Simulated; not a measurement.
# PrZn, PBE: a self-consistent calculation at fixed positions

Program: an electronic-structure code (development build), plane waves with its own PAW datasets. The cell is a known structure type with other elements put in, then strained and with its atoms displaced. It was generated, and needn't be a real material.

## Input

Lengths are in Å, energies in eV and positions fractional. Keys for the starting density, mixing and convergence are left out.

```yaml
crystal:
  lattice:
    - [3.776656, -0.059402, 0.064367]
    - [-0.059402, 3.692879, 0.029155]
    - [0.064367, 0.029155, 3.738378]
  atoms:
    - { symbol: Pr, position: [0.994836, 0.003953, 0.998249] }
    - { symbol: Zn, position: [0.511264, 0.533436, 0.508981] }
kpoints:
  mp_grid: { grid: [5, 5, 5], shift: [0.5, 0.5, 0.0] }
magnetization:
  spin_polarized: false
scf:
  occupations: { method: fermi_dirac }
  lower_state_search: "off"
hamiltonian:
  pseudopotentials: { kind: paw }
  xc: pbe
basis:
  ecutwfc: 420
```

## Result

- Free energy: -10253.5348 eV per cell, -5126.7674 eV per atom (its zero depends on the PAW datasets)
- Energy extrapolated to zero smearing: -10253.2989 eV per cell
- Valence electrons: 25
- k-points at the start of the run: 63
- Spin: not polarised

Electrons near each atom are the smooth valence density's integral over a sphere (radii in Å: Pr 1.40, Zn 1.40). The spheres may overlap, only waves up to 11 Å⁻¹ are summed, and the values aren't ionic charges.

| Atom | Electrons |
|---|---|
| Pr 1 | 10.41 |
| Zn 2 | 11.18 |

Long-wave Fourier components of the smooth valence density, as its integral over the cell times exp(-iG·r), in electrons:

| h k l | d, Å | Re | Im |
|---|---|---|---|
| 1 0 0 | 3.773 | -2.12 | 0.92 |
| 0 0 1 | 3.736 | -2.16 | 0.62 |
| 0 1 0 | 3.691 | -2.02 | 1.80 |
| 1 0 1 | 2.702 | 12.6 | -0.80 |
| 1 -1 0 | 2.682 | 12.5 | 1.36 |
| 0 1 1 | 2.648 | 12.1 | -2.12 |
| 1 0 -1 | 2.610 | 12.2 | -0.02 |
| 0 1 -1 | 2.604 | 12.1 | -1.35 |
| 1 1 0 | 2.597 | 11.8 | -2.10 |
| 1 -1 1 | 2.192 | -3.55 | -0.34 |
| 1 1 1 | 2.169 | -3.21 | 2.29 |
| 1 -1 -1 | 2.166 | -3.47 | -1.16 |
| 1 1 -1 | 2.098 | -3.51 | 1.45 |
| 2 0 0 | 1.887 | 8.02 | -0.72 |

This state isn't known to be the ground state.
